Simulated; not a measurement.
# NdZnO2, PBE: a self-consistent calculation at fixed positions

Program: an electronic-structure code (development build), plane waves with its own PAW datasets. The cell is a known structure type with other elements put in, at an estimated volume. It was generated, and needn't be a real material.

## Input

Lengths are in Å, energies in eV and positions fractional. Keys for the starting density, mixing and convergence are left out.

```yaml
crystal:
  lattice:
    - [1.581588, 2.739391, 0.0]
    - [-1.581588, 2.739391, 0.0]
    - [0.0, -1.826261, 5.674825]
  atoms:
    - { symbol: Nd, position: [0.5, 0.5, 0.5] }
    - { symbol: Zn, position: [0.0, 0.0, 0.0] }
    - { symbol: O, position: [0.22, 0.22, 0.66] }
    - { symbol: O, position: [0.78, 0.78, 0.34] }
kpoints:
  mp_grid: { grid: [7, 7, 3], shift: [0.5, 0.5, 0.5] }
magnetization:
  spin_polarized: false
scf:
  occupations: { method: fermi_dirac }
  lower_state_search: "off"
hamiltonian:
  pseudopotentials: { kind: paw }
  xc: pbe
basis:
  ecutwfc: 420
```

## Result

- Free energy: -11783.5185 eV per cell, -2945.8796 eV per atom (its zero depends on the PAW datasets)
- Energy extrapolated to zero smearing: -11783.3537 eV per cell
- Valence electrons: 38
- k-points at the start of the run: 44
- Spin: not polarised

Electrons near each atom are the smooth valence density's integral over a sphere (radii in Å: Nd 1.40, Zn 1.40, O 0.95). The spheres may overlap, only waves up to 11 Å⁻¹ are summed, and the values aren't ionic charges.

| Atom | Electrons |
|---|---|
| Nd 1 | 12.83 |
| Zn 2 | 10.98 |
| O 3 | 5.88 |
| O 4 | 5.88 |

Long-wave Fourier components of the smooth valence density, as its integral over the cell times exp(-iG·r), in electrons:

| h k l | d, Å | Re | Im |
|---|---|---|---|
| 0 0 1 | 5.675 | -6.30 | 0.00 |
| 0 0 2 | 2.837 | 10.8 | 0.00 |
| 1 0 0 | 2.705 | 3.79 | 0.00 |
| 0 1 0 | 2.705 | 3.79 | 0.00 |
| 1 1 -1 | 2.705 | 3.79 | 0.00 |
| 1 0 -1 | 2.608 | 5.57 | 0.00 |
| 0 1 -1 | 2.608 | 5.57 | 0.00 |
| 1 1 0 | 2.608 | 5.57 | 0.00 |
| 0 1 1 | 2.304 | 16.7 | 0.00 |
| 1 0 1 | 2.304 | 16.7 | 0.00 |
| 1 1 -2 | 2.304 | 16.7 | 0.00 |
| 1 1 1 | 2.134 | 8.51 | 0.00 |
| 0 1 -2 | 2.134 | 8.51 | 0.00 |
| 1 0 -2 | 2.134 | 8.51 | 0.00 |

This state isn't known to be the ground state.
